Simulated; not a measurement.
# ThOs2, LDA with spin-orbit coupling: a self-consistent calculation at fixed positions

Program: an electronic-structure code (development build), plane waves with its own PAW datasets. The cell is a known structure type with other elements put in, at an estimated volume. It was generated, and needn't be a real material.

## Input

Lengths are in Å, energies in eV and positions fractional. Keys for the starting density, mixing and convergence are left out.

```yaml
crystal:
  lattice:
    - [4.141007, 0.0, 0.0]
    - [-2.070503, 3.58622, 0.0]
    - [0.0, 0.0, 4.111428]
  atoms:
    - { symbol: Th, position: [0.0, 0.0, 0.0] }
    - { symbol: Os, position: [0.3333, 0.6667, 0.5] }
    - { symbol: Os, position: [0.6666, 0.3333, 0.5] }
kpoints:
  mp_grid: { grid: [5, 5, 5], shift: [0.0, 0.0, 0.5] }
magnetization:
  noncollinear: true
  spin_orbit: true
scf:
  occupations: { method: fermi_dirac }
hamiltonian:
  pseudopotentials: { kind: paw_fr }
  xc: lda
basis:
  ecutwfc: 420
```

## Result

- Free energy: -35235.5037 eV per cell, -11745.1679 eV per atom (its zero depends on the PAW datasets)
- Energy extrapolated to zero smearing: -35235.4535 eV per cell
- Valence electrons: 44
- k-points at the start of the run: 27
- Spin: spinor wavefunctions, with every site's spin moment under 0.01 μB

Electrons near each atom are the smooth valence density's integral over a sphere (radii in Å: Th 1.40, Os 1.40). The spheres may overlap, only waves up to 11 Å⁻¹ are summed, and the values aren't ionic charges.

| Atom | Electrons |
|---|---|
| Th 1 | 8.59 |
| Os 2 | 15.38 |
| Os 3 | 15.38 |

Long-wave Fourier components of the smooth valence density, as its integral over the cell times exp(-iG·r), in electrons:

| h k l | d, Å | Re | Im |
|---|---|---|---|
| 0 0 1 | 4.111 | -17.1 | 0.00 |
| 0 1 0 | 3.586 | -5.38 | 0.00 |
| 1 0 0 | 3.586 | -5.39 | 0.00 |
| 1 -1 0 | 3.586 | -5.39 | 0.00 |
| 0 1 1 | 2.703 | 11.1 | 0.00 |
| 0 1 -1 | 2.703 | 11.1 | 0.00 |
| 1 0 1 | 2.703 | 11.1 | 0.00 |
| 1 0 -1 | 2.703 | 11.1 | 0.00 |
| 1 -1 1 | 2.703 | 11.1 | 0.00 |
| 1 -1 -1 | 2.703 | 11.1 | 0.00 |
| 1 1 0 | 2.071 | 12.1 | 0.00 |
| 1 -2 0 | 2.071 | 12.1 | 0.00 |
| 2 -1 0 | 2.071 | 12.1 | 0.01 |
| 0 0 2 | 2.056 | 11.8 | 0.00 |

This state isn't known to be the ground state.
